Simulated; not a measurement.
# O2Si2Cs6, PBE: a self-consistent calculation at fixed positions

Program: an electronic-structure code (development build), plane waves with its own PAW datasets. The cell is a known structure type with other elements put in, at an estimated volume. It was generated, and needn't be a real material.

## Input

Lengths are in Å, energies in eV and positions fractional. Keys for the starting density, mixing and convergence are left out.

```yaml
crystal:
  lattice:
    - [7.714009, 0.0, 0.0]
    - [-3.857005, 6.680529, 0.0]
    - [0.0, 0.0, 6.955416]
  atoms:
    - { symbol: O, position: [0.6667, 0.3333, 0.25] }
    - { symbol: O, position: [0.3334, 0.6667, 0.75] }
    - { symbol: Si, position: [0.0, 0.0, 0.0] }
    - { symbol: Si, position: [0.0, 0.0, 0.5] }
    - { symbol: Cs, position: [0.1598, 0.3196, 0.25] }
    - { symbol: Cs, position: [0.8402, 0.1598, 0.75] }
    - { symbol: Cs, position: [0.6804, 0.8402, 0.25] }
    - { symbol: Cs, position: [0.8402, 0.6804, 0.75] }
    - { symbol: Cs, position: [0.1598, 0.8402, 0.25] }
    - { symbol: Cs, position: [0.3196, 0.1598, 0.75] }
kpoints:
  mp_grid: { grid: [3, 3, 3], shift: [0.0, 0.0, 0.0] }
magnetization:
  spin_polarized: false
scf:
  occupations: { method: cold, width: 0.2663 }
  lower_state_search: "off"
hamiltonian:
  pseudopotentials: { kind: paw }
  xc: pbe
basis:
  ecutwfc: 420
```

## Result

- Free energy: -36412.8872 eV per cell, -3641.2887 eV per atom (its zero depends on the PAW datasets)
- Energy extrapolated to zero smearing: -36412.9061 eV per cell
- Valence electrons: 74
- k-points at the start of the run: 8
- Spin: not polarised

Electrons near each atom are the smooth valence density's integral over a sphere (radii in Å: O 0.95, Si 1.40, Cs 1.40). The spheres may overlap, only waves up to 11 Å⁻¹ are summed, and the values aren't ionic charges.

| Atom | Electrons |
|---|---|
| O 1 | 5.29 |
| O 2 | 5.29 |
| Si 3 | 3.57 |
| Si 4 | 3.57 |
| Cs 5 | 6.80 |
| Cs 6 | 6.80 |
| Cs 7 | 6.80 |
| Cs 8 | 6.80 |
| Cs 9 | 6.80 |
| Cs 10 | 6.80 |

Long-wave Fourier components of the smooth valence density, as its integral over the cell times exp(-iG·r), in electrons:

| h k l | d, Å | Re | Im |
|---|---|---|---|
| 0 1 0 | 6.681 | 9.51 | 0.00 |
| 1 0 0 | 6.681 | 9.50 | 0.00 |
| 1 -1 0 | 6.681 | 9.50 | 0.00 |
| 0 1 1 | 4.818 | -1.07 | 0.00 |
| 0 1 -1 | 4.818 | 1.07 | 0.00 |
| 1 0 1 | 4.818 | 1.07 | 0.00 |
| 1 0 -1 | 4.818 | -1.07 | 0.00 |
| 1 -1 1 | 4.818 | -1.07 | 0.00 |
| 1 -1 -1 | 4.818 | 1.07 | 0.00 |
| 1 1 0 | 3.857 | 5.91 | 0.00 |
| 1 -2 0 | 3.857 | 5.91 | 0.00 |
| 2 -1 0 | 3.857 | 5.91 | -0.01 |
| 0 0 2 | 3.478 | -29.7 | 0.00 |
| 0 2 0 | 3.340 | -12.6 | 0.00 |

This state isn't known to be the ground state.
